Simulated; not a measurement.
# O6K4C2, r2SCAN: a self-consistent calculation at fixed positions

Program: an electronic-structure code (development build), plane waves with its own PAW datasets. The cell matches entry 2107219 of the Crystallography Open Database, at 1.026 times its volume per atom.

## Input

Lengths are in Å, energies in eV and positions fractional. Keys for the starting density, mixing and convergence are left out.

```yaml
crystal:
  lattice:
    - [5.723216, 0.0, 0.0]
    - [2.861608, -5.002141, 0.0]
    - [0.83802, 0.0, -7.027837]
  atoms:
    - { symbol: O, position: [0.202, 0.596, 0.25] }
    - { symbol: O, position: [0.798, 0.404, 0.75] }
    - { symbol: K, position: [0.332, 0.336, 0.75] }
    - { symbol: K, position: [0.668, 0.664, 0.25] }
    - { symbol: O, position: [0.573, 0.21, 0.293] }
    - { symbol: O, position: [0.217, 0.21, 0.207] }
    - { symbol: O, position: [0.427, 0.79, 0.707] }
    - { symbol: O, position: [0.783, 0.79, 0.793] }
    - { symbol: K, position: [0.0, 0.0, 0.5] }
    - { symbol: K, position: [0.0, 0.0, 0.0] }
    - { symbol: C, position: [0.333, 0.334, 0.25] }
    - { symbol: C, position: [0.667, 0.666, 0.75] }
kpoints:
  mp_grid: { grid: [4, 4, 3], shift: [0.0, 0.0, 0.0] }
magnetization:
  spin_polarized: false
scf:
  occupations: { method: fermi_dirac, width: 0.0465 }
  lower_state_search: "off"
hamiltonian:
  pseudopotentials: { kind: paw }
  xc: r2scan
basis:
  ecutwfc: 500
```

## Result

- Free energy: -10091.8606 eV per cell, -840.9884 eV per atom (its zero depends on the PAW datasets)
- Energy extrapolated to zero smearing: -10091.8606 eV per cell
- Valence electrons: 80
- k-points at the start of the run: 17
- Spin: not polarised

Electrons near each atom are the smooth valence density's integral over a sphere (radii in Å: O 0.95, K 1.40, C 1.06). The spheres may overlap, only waves up to 11 Å⁻¹ are summed, and the values aren't ionic charges.

| Atom | Electrons |
|---|---|
| O 1 | 5.94 |
| O 2 | 5.94 |
| K 3 | 7.82 |
| K 4 | 7.82 |
| O 5 | 6.01 |
| O 6 | 6.01 |
| O 7 | 6.01 |
| O 8 | 6.01 |
| K 9 | 7.86 |
| K 10 | 7.86 |
| C 11 | 6.09 |
| C 12 | 6.09 |

Long-wave Fourier components of the smooth valence density, as its integral over the cell times exp(-iG·r), in electrons:

| h k l | d, Å | Re | Im |
|---|---|---|---|
| 0 1 0 | 5.002 | 0.25 | 0.00 |
| 1 0 0 | 4.941 | -0.17 | 0.00 |
| 1 1 0 | 4.941 | -0.17 | 0.00 |
| 1 0 1 | 4.253 | -5.91 | 0.00 |
| 1 1 1 | 4.253 | 5.91 | 0.00 |
| 0 1 1 | 4.075 | -7.31 | 0.00 |
| 0 1 -1 | 4.075 | 7.31 | 0.00 |
| 1 0 -1 | 3.860 | 12.1 | 0.00 |
| 1 1 -1 | 3.860 | -12.1 | 0.00 |
| 0 0 2 | 3.514 | -31.9 | 0.00 |
| 1 0 2 | 3.014 | 13.1 | 0.00 |
| 1 1 2 | 3.014 | 13.1 | 0.00 |
| 1 2 0 | 2.876 | 19.0 | 0.00 |
| 1 -1 0 | 2.876 | 19.0 | 0.00 |

This state isn't known to be the ground state.
